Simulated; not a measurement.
# Te4Mo4Sb2, r2SCAN: a self-consistent calculation at fixed positions

Program: an electronic-structure code (development build), plane waves with its own PAW datasets. The cell is a known structure type with other elements put in, at an estimated volume. It was generated, and needn't be a real material.

## Input

Lengths are in Å, energies in eV and positions fractional. Keys for the starting density, mixing and convergence are left out.

```yaml
crystal:
  lattice:
    - [7.08666178, 0.0, 0.0]
    - [0.0, 3.46462758, 0.0]
    - [-2.71197759, 0.0, 9.81699434]
  atoms:
    - { symbol: Te, position: [0.2783, 0.25, 0.9891] }
    - { symbol: Te, position: [0.7217, 0.75, 0.0109] }
    - { symbol: Mo, position: [0.6645, 0.25, 0.4802] }
    - { symbol: Mo, position: [0.3355, 0.75, 0.5198] }
    - { symbol: Sb, position: [0.9971, 0.25, 0.3378] }
    - { symbol: Sb, position: [0.0029, 0.75, 0.6622] }
    - { symbol: Te, position: [0.526, 0.25, 0.6933] }
    - { symbol: Te, position: [0.474, 0.75, 0.3067] }
    - { symbol: Mo, position: [0.8943, 0.25, 0.8857] }
    - { symbol: Mo, position: [0.1057, 0.75, 0.1143] }
kpoints:
  mp_grid: { grid: [3, 5, 2], shift: [0.5, 0.5, 0.0] }
magnetization:
  spin_polarized: false
scf:
  occupations: { method: cold, width: 0.2727 }
  lower_state_search: "off"
hamiltonian:
  pseudopotentials: { kind: paw }
  xc: r2scan
basis:
  ecutwfc: 500
```

## Result

- Free energy: -60847.6365 eV per cell, -6084.7636 eV per atom (its zero depends on the PAW datasets)
- Energy extrapolated to zero smearing: -60847.6226 eV per cell
- Valence electrons: 150
- k-points at the start of the run: 12
- Spin: not polarised

Electrons near each atom are the smooth valence density's integral over a sphere (radii in Å: Te 1.40, Mo 1.40, Sb 1.40). The spheres may overlap, only waves up to 11 Å⁻¹ are summed, and the values aren't ionic charges.

| Atom | Electrons |
|---|---|
| Te 1 | 14.30 |
| Te 2 | 14.30 |
| Mo 3 | 12.65 |
| Mo 4 | 12.65 |
| Sb 5 | 13.00 |
| Sb 6 | 13.00 |
| Te 7 | 14.39 |
| Te 8 | 14.39 |
| Mo 9 | 12.64 |
| Mo 10 | 12.64 |

Long-wave Fourier components of the smooth valence density, as its integral over the cell times exp(-iG·r), in electrons:

| h k l | d, Å | Re | Im |
|---|---|---|---|
| 0 0 1 | 9.817 | -1.55 | 0.00 |
| 1 0 0 | 6.831 | 0.37 | 0.00 |
| 1 0 -1 | 6.473 | 26.9 | 0.00 |
| 1 0 1 | 5.016 | 7.81 | 0.00 |
| 0 0 2 | 4.909 | 19.6 | 0.00 |
| 1 0 -2 | 4.610 | 7.30 | 0.00 |
| 1 0 2 | 3.562 | -13.8 | 0.00 |
| 2 0 -1 | 3.531 | -19.0 | 0.00 |
| 2 0 0 | 3.415 | 15.7 | 0.00 |
| 1 0 -3 | 3.315 | -3.42 | 0.00 |
| 0 0 3 | 3.272 | 31.6 | 0.00 |
| 0 1 1 | 3.267 | 12.9 | 0.00 |
| 0 1 -1 | 3.267 | -12.9 | 0.00 |
| 2 0 -2 | 3.236 | -30.3 | 0.00 |

This state isn't known to be the ground state.
